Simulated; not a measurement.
# Fe4C4O12, PBE +U: a self-consistent calculation at fixed positions

Program: an electronic-structure code (development build), plane waves with its own PAW datasets. The cell matches entry 9015828 of the Crystallography Open Database, at 1.009 times its volume per atom.

## Input

Lengths are in Å, energies in eV and positions fractional. Keys for the starting density, mixing and convergence are left out.

```yaml
crystal:
  lattice:
    - [0.0, 2.61651647, 8.9990488]
    - [4.53195425, 0.0, 0.0]
    - [0.0, -2.6165265, 4.4995244]
  atoms:
    - { symbol: Fe, position: [0.0, 0.0, 0.0] }
    - { symbol: Fe, position: [0.5, 0.5, 0.0] }
    - { symbol: Fe, position: [0.0, 0.5, 0.5] }
    - { symbol: Fe, position: [0.5, 0.0, 0.5] }
    - { symbol: C, position: [0.25, 0.0, 0.25] }
    - { symbol: C, position: [0.75, 0.5, 0.25] }
    - { symbol: C, position: [0.25, 0.5, 0.75] }
    - { symbol: C, position: [0.75, 0.0, 0.75] }
    - { symbol: O, position: [0.25, 0.278, 0.25] }
    - { symbol: O, position: [0.75, 0.778, 0.25] }
    - { symbol: O, position: [0.389, 0.861, 0.972] }
    - { symbol: O, position: [0.889, 0.361, 0.972] }
    - { symbol: O, position: [0.111, 0.861, 0.528] }
    - { symbol: O, position: [0.611, 0.361, 0.528] }
    - { symbol: O, position: [0.25, 0.222, 0.75] }
    - { symbol: O, position: [0.75, 0.722, 0.75] }
    - { symbol: O, position: [0.111, 0.639, 0.028] }
    - { symbol: O, position: [0.611, 0.139, 0.028] }
    - { symbol: O, position: [0.389, 0.639, 0.472] }
    - { symbol: O, position: [0.889, 0.139, 0.472] }
kpoints:
  mp_grid: { grid: [3, 4, 5], shift: [0.5, 0.5, 0.5] }
magnetization:
  spin_polarized: true
scf:
  occupations: { method: fermi_dirac }
hamiltonian:
  pseudopotentials: { kind: paw }
  xc: pbe
  hubbard:
    projectors: all-electron-ortho-atomic
    sites: [{ species: Fe, l: d, u: 6.91, j: 0.84 }]
basis:
  ecutwfc: 420
```

## Result

- Free energy: -25720.2920 eV per cell, -1286.0146 eV per atom (its zero depends on the PAW datasets)
- Energy extrapolated to zero smearing: -25720.2920 eV per cell
- Valence electrons: 152
- k-points at the start of the run: 30 (the crystal's symmetry wasn't imposed)
- Spin: collinear
- Total spin moment of the cell: about 0.0 μB

Electrons near each atom are the smooth valence density's integral over a sphere (radii in Å: Fe 1.40, C 1.06, O 0.95). The spheres may overlap, only waves up to 11 Å⁻¹ are summed, and the values aren't ionic charges. The spin moments are the program's own, from other spheres that don't overlap.

| Atom | Electrons | Spin moment, μB |
|---|---|---|
| Fe 1 | 16.13 | 0.00 |
| Fe 2 | 16.13 | 0.00 |
| Fe 3 | 16.13 | 0.00 |
| Fe 4 | 16.13 | 0.00 |
| C 5 | 6.31 | 0.00 |
| C 6 | 6.31 | 0.00 |
| C 7 | 6.31 | 0.00 |
| C 8 | 6.31 | 0.00 |
| O 9 | 6.10 | 0.00 |
| O 10 | 6.10 | 0.00 |
| O 11 | 6.10 | 0.01 |
| O 12 | 6.10 | -0.01 |
| O 13 | 6.10 | -0.01 |
| O 14 | 6.10 | 0.01 |
| O 15 | 6.10 | 0.00 |
| O 16 | 6.10 | 0.00 |
| O 17 | 6.10 | -0.01 |
| O 18 | 6.10 | 0.01 |
| O 19 | 6.10 | 0.01 |
| O 20 | 6.10 | -0.01 |

Long-wave Fourier components of the smooth valence density, as its integral over the cell times exp(-iG·r), in electrons:

| h k l | d, Å | Re | Im |
|---|---|---|---|
| 1 1 1 | 3.393 | 26.7 | 0.00 |
| 1 -1 1 | 3.393 | 26.7 | 0.00 |
| 2 0 0 | 3.393 | 26.8 | 0.00 |
| 2 0 2 | 2.559 | 58.3 | 0.00 |
| 3 1 1 | 2.559 | 58.2 | 0.00 |
| 3 -1 1 | 2.559 | 58.2 | 0.00 |
| 0 2 0 | 2.266 | 24.8 | 0.00 |
| 1 1 -1 | 2.266 | 24.9 | 0.00 |
| 1 -1 -1 | 2.266 | 24.9 | 0.00 |
| 4 0 2 | 2.250 | -10.4 | 0.00 |
| 3 1 2 | 2.224 | -0.12 | 0.00 |
| 3 -1 2 | 2.224 | 0.13 | 0.00 |
| 2 2 1 | 2.024 | -28.8 | 0.00 |
| 2 -2 1 | 2.024 | 28.8 | 0.00 |

This state isn't known to be the ground state.
